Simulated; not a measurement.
# Ge4N4O2Ta8B8, r2SCAN: a self-consistent calculation at fixed positions

Program: an electronic-structure code (development build), plane waves with its own PAW datasets. The cell is a stack of two films. It was generated, and needn't be a real material.

## Input

Lengths are in Å, energies in eV and positions fractional. Keys for the starting density, mixing and convergence are left out.

```yaml
crystal:
  lattice:
    - [5.036949, 0.024436, -0.001863]
    - [0.649167, 5.064222, -0.01635]
    - [-0.005438, -0.045652, 14.364601]
  atoms:
    - { symbol: Ge, position: [0.023374, 0.928625, 0.333903] }
    - { symbol: Ge, position: [0.529161, 0.281731, 0.321269] }
    - { symbol: Ge, position: [0.023057, 0.42908, 0.208738] }
    - { symbol: Ge, position: [0.512292, 0.331323, 0.061527] }
    - { symbol: "N", position: [0.687203, 0.987695, 0.349031] }
    - { symbol: "N", position: [0.192054, 0.244774, 0.3102] }
    - { symbol: "N", position: [0.660284, 0.39255, 0.195665] }
    - { symbol: "N", position: [0.219617, 0.364765, 0.066518] }
    - { symbol: O, position: [0.17181, 0.773008, 0.221941] }
    - { symbol: O, position: [0.662893, 0.007573, 0.048055] }
    - { symbol: Ta, position: [0.140318, 0.501545, 0.42454] }
    - { symbol: Ta, position: [0.668483, 0.391551, 0.572217] }
    - { symbol: Ta, position: [0.167357, 0.272305, 0.704139] }
    - { symbol: Ta, position: [0.669767, 0.138747, 0.836074] }
    - { symbol: Ta, position: [0.265894, 0.016971, 0.542581] }
    - { symbol: Ta, position: [0.743225, 0.879364, 0.672252] }
    - { symbol: Ta, position: [0.282086, 0.731546, 0.813086] }
    - { symbol: Ta, position: [0.789869, 0.626496, 0.94696] }
    - { symbol: B, position: [0.804147, 0.839451, 0.525716] }
    - { symbol: B, position: [0.321242, 0.721433, 0.656802] }
    - { symbol: B, position: [0.81907, 0.564196, 0.799812] }
    - { symbol: B, position: [0.35198, 0.448995, 0.943248] }
    - { symbol: B, position: [0.570998, 0.687038, 0.441141] }
    - { symbol: B, position: [0.088279, 0.55363, 0.576198] }
    - { symbol: B, position: [0.629899, 0.427927, 0.707011] }
    - { symbol: B, position: [0.130593, 0.305508, 0.842547] }
kpoints:
  mp_grid: { grid: [4, 4, 2], shift: [0.5, 0.5, 0.0] }
magnetization:
  spin_polarized: false
scf:
  occupations: { method: gaussian, width: 0.0176 }
  lower_state_search: "off"
hamiltonian:
  pseudopotentials: { kind: paw }
  xc: r2scan
basis:
  ecutwfc: 500
```

## Result

- Free energy: -100679.7310 eV per cell, -3872.2973 eV per atom (its zero depends on the PAW datasets)
- Energy extrapolated to zero smearing: -100679.7294 eV per cell
- Valence electrons: 216
- k-points at the start of the run: 16
- Spin: not polarised

Electrons near each atom are the smooth valence density's integral over a sphere (radii in Å: Ge 1.40, N 1.02, O 0.95, Ta 1.40, B 1.15). The spheres may overlap, only waves up to 11 Å⁻¹ are summed, and the values aren't ionic charges.

| Atom | Electrons |
|---|---|
| Ge 1 | 14.12 |
| Ge 2 | 14.44 |
| Ge 3 | 13.41 |
| Ge 4 | 15.33 |
| N 5 | 5.27 |
| N 6 | 5.28 |
| N 7 | 4.83 |
| N 8 | 5.29 |
| O 9 | 5.59 |
| O 10 | 5.65 |
| Ta 11 | 11.45 |
| Ta 12 | 11.48 |
| Ta 13 | 11.51 |
| Ta 14 | 11.14 |
| Ta 15 | 11.21 |
| Ta 16 | 11.42 |
| Ta 17 | 11.15 |
| Ta 18 | 11.00 |
| B 19 | 2.86 |
| B 20 | 3.04 |
| B 21 | 3.11 |
| B 22 | 2.84 |
| B 23 | 2.55 |
| B 24 | 3.03 |
| B 25 | 3.31 |
| B 26 | 3.01 |

Long-wave Fourier components of the smooth valence density, as its integral over the cell times exp(-iG·r), in electrons:

| h k l | d, Å | Re | Im |
|---|---|---|---|
| 0 0 1 | 14.364 | -14.6 | -0.57 |
| 0 0 2 | 7.182 | -17.8 | 6.22 |
| 0 1 0 | 5.061 | -16.4 | -23.6 |
| 1 0 0 | 4.993 | -2.33 | -0.12 |
| 0 0 3 | 4.788 | 16.8 | 4.70 |
| 0 1 -1 | 4.783 | 0.55 | -12.7 |
| 0 1 1 | 4.764 | -29.2 | 3.48 |
| 1 0 1 | 4.716 | -21.3 | 1.93 |
| 1 0 -1 | 4.716 | -3.87 | 23.6 |
| 0 1 -2 | 4.149 | 4.87 | -5.18 |
| 0 1 2 | 4.125 | -16.4 | 12.8 |
| 1 0 2 | 4.100 | -15.0 | 14.9 |
| 1 0 -2 | 4.099 | -20.3 | 1.69 |
| 1 1 0 | 3.815 | -2.62 | 28.3 |

This state isn't known to be the ground state.
